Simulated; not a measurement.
# Ti2V4O8, PBE +U: a self-consistent calculation at fixed positions

Program: an electronic-structure code (development build), plane waves with its own PAW datasets. The cell is a known structure type with other elements put in, at an estimated volume. It was generated, and needn't be a real material.

## Input

Lengths are in Å, energies in eV and positions fractional. Keys for the starting density, mixing and convergence are left out.

```yaml
crystal:
  lattice:
    - [0.0, 4.15871609, 4.15871609]
    - [4.15871609, 0.0, 4.15871609]
    - [4.15871609, 4.15871609, 0.0]
  atoms:
    - { symbol: Ti, position: [0.0, 0.0, 0.0] }
    - { symbol: Ti, position: [0.25, 0.25, 0.25] }
    - { symbol: V, position: [0.625, 0.625, 0.625] }
    - { symbol: V, position: [0.125, 0.625, 0.625] }
    - { symbol: V, position: [0.625, 0.625, 0.125] }
    - { symbol: V, position: [0.625, 0.125, 0.625] }
    - { symbol: O, position: [0.389, 0.389, 0.389] }
    - { symbol: O, position: [0.417, 0.861, 0.861] }
    - { symbol: O, position: [0.389, 0.389, 0.833] }
    - { symbol: O, position: [0.861, 0.417, 0.861] }
    - { symbol: O, position: [0.833, 0.389, 0.389] }
    - { symbol: O, position: [0.861, 0.861, 0.861] }
    - { symbol: O, position: [0.389, 0.833, 0.389] }
    - { symbol: O, position: [0.861, 0.861, 0.417] }
kpoints:
  mp_grid: { grid: [4, 4, 4], shift: [0.0, 0.0, 0.0] }
magnetization:
  spin_polarized: true
scf:
  occupations: { method: fermi_dirac }
hamiltonian:
  pseudopotentials: { kind: paw }
  xc: pbe
  hubbard:
    projectors: all-electron-ortho-atomic
    sites:
      - { species: Ti, l: d, u_eff: 3.42 }
      - { species: V, l: d, u_eff: 1.75 }
basis:
  ecutwfc: 420
```

## Result

- Free energy: -21189.4049 eV per cell, -1513.5289 eV per atom (its zero depends on the PAW datasets)
- Energy extrapolated to zero smearing: -21189.3556 eV per cell
- Valence electrons: 124
- k-points at the start of the run: 36 (the crystal's symmetry wasn't imposed)
- Spin: collinear
- Total spin moment of the cell: about 0.0 μB

Electrons near each atom are the smooth valence density's integral over a sphere (radii in Å: Ti 1.40, V 1.40, O 0.95). The spheres may overlap, only waves up to 11 Å⁻¹ are summed, and the values aren't ionic charges. The spin moments are the program's own, from other spheres that don't overlap.

| Atom | Electrons | Spin moment, μB |
|---|---|---|
| Ti 1 | 11.27 | 0.73 |
| Ti 2 | 11.27 | -0.73 |
| V 3 | 13.31 | -1.65 |
| V 4 | 13.31 | 1.65 |
| V 5 | 13.31 | -1.65 |
| V 6 | 13.31 | 1.65 |
| O 7 | 5.86 | 0.00 |
| O 8 | 5.86 | 0.00 |
| O 9 | 5.86 | 0.00 |
| O 10 | 5.86 | 0.00 |
| O 11 | 5.86 | 0.01 |
| O 12 | 5.86 | -0.01 |
| O 13 | 5.86 | 0.01 |
| O 14 | 5.86 | -0.01 |

Long-wave Fourier components of the smooth valence density, as its integral over the cell times exp(-iG·r), in electrons:

| h k l | d, Å | Re | Im |
|---|---|---|---|
| 0 0 1 | 4.802 | -9.63 | 9.63 |
| 0 1 0 | 4.802 | -9.63 | 9.63 |
| 1 0 0 | 4.802 | -9.63 | 9.63 |
| 1 1 1 | 4.802 | -9.63 | -9.63 |
| 0 1 -1 | 2.941 | 15.2 | -0.01 |
| 1 0 -1 | 2.941 | 15.4 | 0.00 |
| 1 1 2 | 2.941 | 15.3 | 0.00 |
| 1 2 1 | 2.941 | 15.4 | 0.00 |
| 1 -1 0 | 2.941 | 15.3 | 0.00 |
| 2 1 1 | 2.941 | 15.2 | -0.01 |
| 0 1 2 | 2.508 | 15.7 | 15.7 |
| 0 2 1 | 2.508 | 15.7 | 15.7 |
| 1 0 2 | 2.508 | 15.6 | 15.6 |
| 1 1 -1 | 2.508 | 15.5 | -15.5 |

This state isn't known to be the ground state.
